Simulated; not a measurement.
# SnSrB2S4, a composed functional: a self-consistent calculation at fixed positions

Program: an electronic-structure code (development build), plane waves with its own PAW datasets. The cell is a known structure type with other elements put in, then strained and with its atoms displaced. It was generated, and needn't be a real material.

## Input

Lengths are in Å, energies in eV and positions fractional. Keys for the starting density, mixing and convergence are left out.

```yaml
crystal:
  lattice:
    - [-3.17358, 3.211864, 3.675563]
    - [3.261817, -3.274563, 3.802499]
    - [3.147092, 3.248074, -3.728292]
  atoms:
    - { symbol: Sn, position: [0.012396, 0.988773, 0.002969] }
    - { symbol: Sr, position: [0.502528, 0.486659, 0.973867] }
    - { symbol: B, position: [0.224595, 0.753342, 0.488068] }
    - { symbol: B, position: [0.759882, 0.269071, 0.50138] }
    - { symbol: S, position: [0.037893, 0.040378, 0.405949] }
    - { symbol: S, position: [0.976408, 0.374635, 0.007491] }
    - { symbol: S, position: [0.626603, 0.615683, 0.590912] }
    - { symbol: S, position: [0.364481, 0.951553, 0.990438] }
kpoints:
  mp_grid: { grid: [2, 2, 3], shift: [0, 0, 0] }
magnetization:
  spin_polarized: false
scf:
  occupations: { method: fermi_dirac }
hamiltonian:
  pseudopotentials: { kind: paw }
  xc:
    exchange: pbe
    correlation: pbe
    exx: { coeff: 0.385, omega: 0.166 }
basis:
  ecutwfc: 420
```

## Result

The hybrid ran on the mesh above. Its free energy and density were then corrected to a 4×4×4 mesh, by adding the change that a PBE run showed between the two meshes.

- Free energy: -13499.1427 eV per cell, -1687.3928 eV per atom (its zero depends on the PAW datasets)
- Valence electrons: 54
- k-points at the start of the run: 8
- Spin: not polarised

Electrons near each atom are the smooth valence density's integral over a sphere (radii in Å: Sn 1.40, Sr 1.40, B 1.15, S 1.32). The spheres may overlap, only waves up to 11 Å⁻¹ are summed, and the values aren't ionic charges.

| Atom | Electrons |
|---|---|
| Sn 1 | 12.92 |
| Sr 2 | 8.03 |
| B 3 | 2.16 |
| B 4 | 2.15 |
| S 5 | 5.56 |
| S 6 | 5.43 |
| S 7 | 5.48 |
| S 8 | 5.59 |

Long-wave Fourier components of the smooth valence density, as its integral over the cell times exp(-iG·r), in electrons:

| h k l | d, Å | Re | Im |
|---|---|---|---|
| 0 1 -1 | 4.928 | 6.70 | 1.97 |
| 0 1 0 | 4.922 | 5.77 | 0.22 |
| 1 0 0 | 4.848 | 6.95 | -1.28 |
| 1 0 -1 | 4.810 | 6.24 | 0.59 |
| 1 -1 0 | 4.567 | 14.5 | -2.59 |
| 0 0 1 | 4.531 | 14.4 | 0.77 |
| 1 1 -1 | 3.738 | 4.70 | -0.35 |
| 1 -1 1 | 3.230 | 6.64 | -0.45 |
| 1 -1 -1 | 3.204 | 5.94 | -1.78 |
| 0 2 -1 | 2.933 | 13.8 | 9.06 |
| 1 1 0 | 2.890 | 14.2 | -7.77 |
| 1 1 -2 | 2.876 | 13.6 | -8.70 |
| 2 0 -1 | 2.853 | 13.6 | 5.65 |
| 1 -2 1 | 2.721 | 2.11 | -6.09 |

This state isn't known to be the ground state.
